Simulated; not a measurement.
# Cd4Sm4, PBE: a self-consistent calculation at fixed positions

Program: an electronic-structure code (development build), plane waves with its own PAW datasets. The cell is a known structure type with other elements put in, at an estimated volume. It was generated, and needn't be a real material.

## Input

Lengths are in Å, energies in eV and positions fractional. Keys for the starting density, mixing and convergence are left out.

```yaml
crystal:
  lattice:
    - [5.08300757, 5.08300757, 0.0]
    - [0.0, 5.08300757, 4.19429664]
    - [5.08300757, 0.0, 4.19429664]
  atoms:
    - { symbol: Cd, position: [0.0, 0.5, 0.0] }
    - { symbol: Cd, position: [0.5, 0.0, 0.5] }
    - { symbol: Cd, position: [0.0, 0.0, 0.5] }
    - { symbol: Cd, position: [0.5, 0.5, 0.0] }
    - { symbol: Sm, position: [0.0, 0.5, 0.5] }
    - { symbol: Sm, position: [0.5, 0.0, 0.0] }
    - { symbol: Sm, position: [0.0, 0.0, 0.0] }
    - { symbol: Sm, position: [0.5, 0.5, 0.5] }
kpoints:
  mp_grid: { grid: [4, 4, 4], shift: [0.0, 0.5, 0.5] }
magnetization:
  spin_polarized: true
scf:
  occupations: { method: fermi_dirac, width: 0.0585 }
hamiltonian:
  pseudopotentials: { kind: paw }
  xc: pbe
basis:
  ecutwfc: 420
```

## Result

- Free energy: -65998.5274 eV per cell, -8249.8159 eV per atom (its zero depends on the PAW datasets)
- Energy extrapolated to zero smearing: -65998.3567 eV per cell
- Valence electrons: 144
- k-points at the start of the run: 32 (the crystal's symmetry wasn't imposed)
- Spin: collinear
- Total spin moment of the cell: about 0.0 μB

Electrons near each atom are the smooth valence density's integral over a sphere (radii in Å: Cd 1.40, Sm 1.40). The spheres may overlap, only waves up to 11 Å⁻¹ are summed, and the values aren't ionic charges. The spin moments are the program's own, from other spheres that don't overlap.

| Atom | Electrons | Spin moment, μB |
|---|---|---|
| Cd 1 | 18.82 | 0.00 |
| Cd 2 | 18.82 | 0.00 |
| Cd 3 | 18.82 | 0.00 |
| Cd 4 | 18.82 | 0.00 |
| Sm 5 | 13.78 | 5.78 |
| Sm 6 | 13.78 | -5.78 |
| Sm 7 | 13.78 | -5.78 |
| Sm 8 | 13.78 | 5.78 |

Long-wave Fourier components of the smooth valence density, as the integral over the cell of the density times exp(-iG·r), in electrons:

| h k l | d, Å | Re | Im |
|---|---|---|---|
| 0 1 1 | 4.194 | -19.3 | 0.00 |
| 0 1 -1 | 3.594 | -19.4 | 0.00 |
| 2 1 1 | 3.594 | -19.5 | 0.00 |
| 0 0 2 | 2.729 | 81.9 | 0.00 |
| 0 2 0 | 2.729 | 81.9 | 0.00 |
| 2 0 0 | 2.729 | 81.8 | 0.00 |
| 2 2 2 | 2.729 | 81.8 | 0.00 |
| 2 0 2 | 2.542 | 76.7 | 0.00 |
| 2 2 0 | 2.542 | 76.7 | 0.00 |
| 2 1 3 | 2.174 | -16.3 | 0.00 |
| 2 1 -1 | 2.174 | -16.3 | 0.00 |
| 2 3 1 | 2.174 | -16.3 | 0.00 |
| 2 -1 1 | 2.174 | -16.3 | 0.00 |
| 0 2 2 | 2.097 | 61.5 | 0.00 |

This state isn't known to be the ground state. An open f shell has many self-consistent states, and a run often ends in a higher one.
